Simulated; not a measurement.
# SrTm2NiO5, PBE: a self-consistent calculation at fixed positions

Program: an electronic-structure code (development build), plane waves with its own PAW datasets. The cell is a known structure type with other elements put in, then strained and with its atoms displaced. It was generated, and needn't be a real material.

## Input

Lengths are in Å, energies in eV and positions fractional. Keys for the starting density, mixing and convergence are left out.

```yaml
crystal:
  lattice:
    - [0.021001, 5.571157, -0.054651]
    - [3.755856, 0.013769, 0.065748]
    - [1.789878, 2.846172, -5.45196]
  atoms:
    - { symbol: Sr, position: [0.491531, 0.51921, 0.00798] }
    - { symbol: Tm, position: [0.217958, 0.68936, 0.578601] }
    - { symbol: Tm, position: [0.783112, 0.318416, 0.435158] }
    - { symbol: Ni, position: [0.971402, 0.012588, 0.00711] }
    - { symbol: O, position: [0.407797, 0.151138, 0.670545] }
    - { symbol: O, position: [0.91624, 0.169379, 0.689161] }
    - { symbol: O, position: [0.592224, 0.834942, 0.314268] }
    - { symbol: O, position: [0.141443, 0.837189, 0.280114] }
    - { symbol: O, position: [0.00375, 0.526133, 0.978505] }
kpoints:
  mp_grid: { grid: [4, 5, 4], shift: [0.0, 0.5, 0.5] }
magnetization:
  spin_polarized: false
scf:
  occupations: { method: fermi_dirac }
  lower_state_search: "off"
hamiltonian:
  pseudopotentials: { kind: paw }
  xc: pbe
basis:
  ecutwfc: 420
```

## Result

- Free energy: -38051.2441 eV per cell, -4227.9160 eV per atom (its zero depends on the PAW datasets)
- Energy extrapolated to zero smearing: -38050.8145 eV per cell
- Valence electrons: 104
- k-points at the start of the run: 40
- Spin: not polarised

Electrons near each atom are the smooth valence density's integral over a sphere (radii in Å: Sr 1.40, Tm 1.40, Ni 1.38, O 0.95). The spheres may overlap, only waves up to 11 Å⁻¹ are summed, and the values aren't ionic charges.

| Atom | Electrons |
|---|---|
| Sr 1 | 8.03 |
| Tm 2 | 21.46 |
| Tm 3 | 21.44 |
| Ni 4 | 18.02 |
| O 5 | 5.74 |
| O 6 | 5.71 |
| O 7 | 5.73 |
| O 8 | 5.66 |
| O 9 | 5.75 |

Long-wave Fourier components of the smooth valence density, as its integral over the cell times exp(-iG·r), in electrons:

| h k l | d, Å | Re | Im |
|---|---|---|---|
| 0 0 1 | 5.454 | -14.7 | 0.64 |
| 1 0 1 | 5.001 | 23.9 | 3.52 |
| 1 0 0 | 4.921 | 21.0 | 0.77 |
| 0 1 0 | 3.589 | 0.89 | 0.80 |
| 0 1 1 | 3.511 | 14.4 | 0.42 |
| 1 1 1 | 3.125 | -17.1 | 2.66 |
| 1 -1 0 | 3.102 | -19.8 | 3.28 |
| 1 0 2 | 3.073 | -9.04 | 4.48 |
| 1 0 -1 | 3.018 | -3.80 | 0.10 |
| 2 0 1 | 2.785 | 33.9 | 4.98 |
| 1 -1 1 | 2.744 | 36.5 | 2.09 |
| 1 1 0 | 2.733 | 37.3 | -0.81 |
| 0 0 2 | 2.727 | 27.1 | -3.89 |
| 1 1 2 | 2.690 | 39.9 | -3.01 |

This state isn't known to be the ground state.
